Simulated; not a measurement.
# BC6O2, a composed functional: a self-consistent calculation at fixed positions

Program: an electronic-structure code (development build), plane waves with its own PAW datasets. The cell is a known structure type with other elements put in, then strained and with its atoms displaced. It was generated, and needn't be a real material.

## Input

Lengths are in Å, energies in eV and positions fractional. Keys for the starting density, mixing and convergence are left out.

```yaml
crystal:
  lattice:
    - [4.389822, 0.02384, -0.019347]
    - [0.960689, 4.317214, -0.065802]
    - [0.012292, 0.81873, 4.405018]
  atoms:
    - { symbol: B, position: [0.982713, 0.0016, 0.01327] }
    - { symbol: C, position: [0.116168, 0.201875, 0.681432] }
    - { symbol: C, position: [0.901525, 0.771821, 0.295104] }
    - { symbol: O, position: [0.57902, 0.578963, 0.542577] }
    - { symbol: O, position: [0.490068, 0.396283, 0.47193] }
    - { symbol: C, position: [0.22765, 0.701416, 0.887713] }
    - { symbol: C, position: [0.759732, 0.324199, 0.083315] }
    - { symbol: C, position: [0.309957, 0.052306, 0.213726] }
    - { symbol: C, position: [0.709312, 0.943559, 0.809964] }
kpoints:
  mp_grid: { grid: [4, 4, 4], shift: [0.0, 0.5, 0.0] }
magnetization:
  spin_polarized: false
scf:
  occupations: { method: fermi_dirac, width: 0.1443 }
  lower_state_search: "off"
hamiltonian:
  pseudopotentials: { kind: paw }
  xc: { exchange: { pbe: 0.48, slater: 0.52 }, correlation: pbe }
basis:
  ecutwfc: 420
```

## Result

- Free energy: -2693.8968 eV per cell, -299.3219 eV per atom (its zero depends on the PAW datasets)
- Energy extrapolated to zero smearing: -2693.7655 eV per cell
- Valence electrons: 39
- k-points at the start of the run: 32
- Spin: not polarised

Electrons near each atom are the smooth valence density's integral over a sphere (radii in Å: B 1.15, C 1.06, O 0.95). The spheres may overlap, only waves up to 11 Å⁻¹ are summed, and the values aren't ionic charges.

| Atom | Electrons |
|---|---|
| B 1 | 4.28 |
| C 2 | 3.16 |
| C 3 | 3.31 |
| O 4 | 6.49 |
| O 5 | 6.49 |
| C 6 | 3.23 |
| C 7 | 3.27 |
| C 8 | 3.14 |
| C 9 | 3.31 |

Long-wave Fourier components of the smooth valence density, as its integral over the cell times exp(-iG·r), in electrons:

| h k l | d, Å | Re | Im |
|---|---|---|---|
| 0 0 1 | 4.416 | -3.24 | 0.45 |
| 1 0 0 | 4.277 | -4.01 | 2.17 |
| 0 1 0 | 4.251 | -1.75 | -0.29 |
| 1 1 0 | 3.426 | 6.52 | -0.69 |
| 0 1 1 | 3.359 | 7.40 | 0.65 |
| 1 0 -1 | 3.133 | 7.47 | -0.47 |
| 1 0 1 | 3.014 | 8.30 | -0.93 |
| 1 1 1 | 2.856 | -0.25 | 1.63 |
| 0 1 -1 | 2.833 | 8.07 | 1.01 |
| 1 -1 0 | 2.723 | 7.74 | -2.81 |
| 1 1 -1 | 2.579 | -1.85 | 0.52 |
| 1 -1 -1 | 2.469 | -2.88 | 1.55 |
| 0 0 2 | 2.208 | 3.39 | -0.49 |
| 1 -1 1 | 2.192 | -12.3 | 2.15 |

This state isn't known to be the ground state.
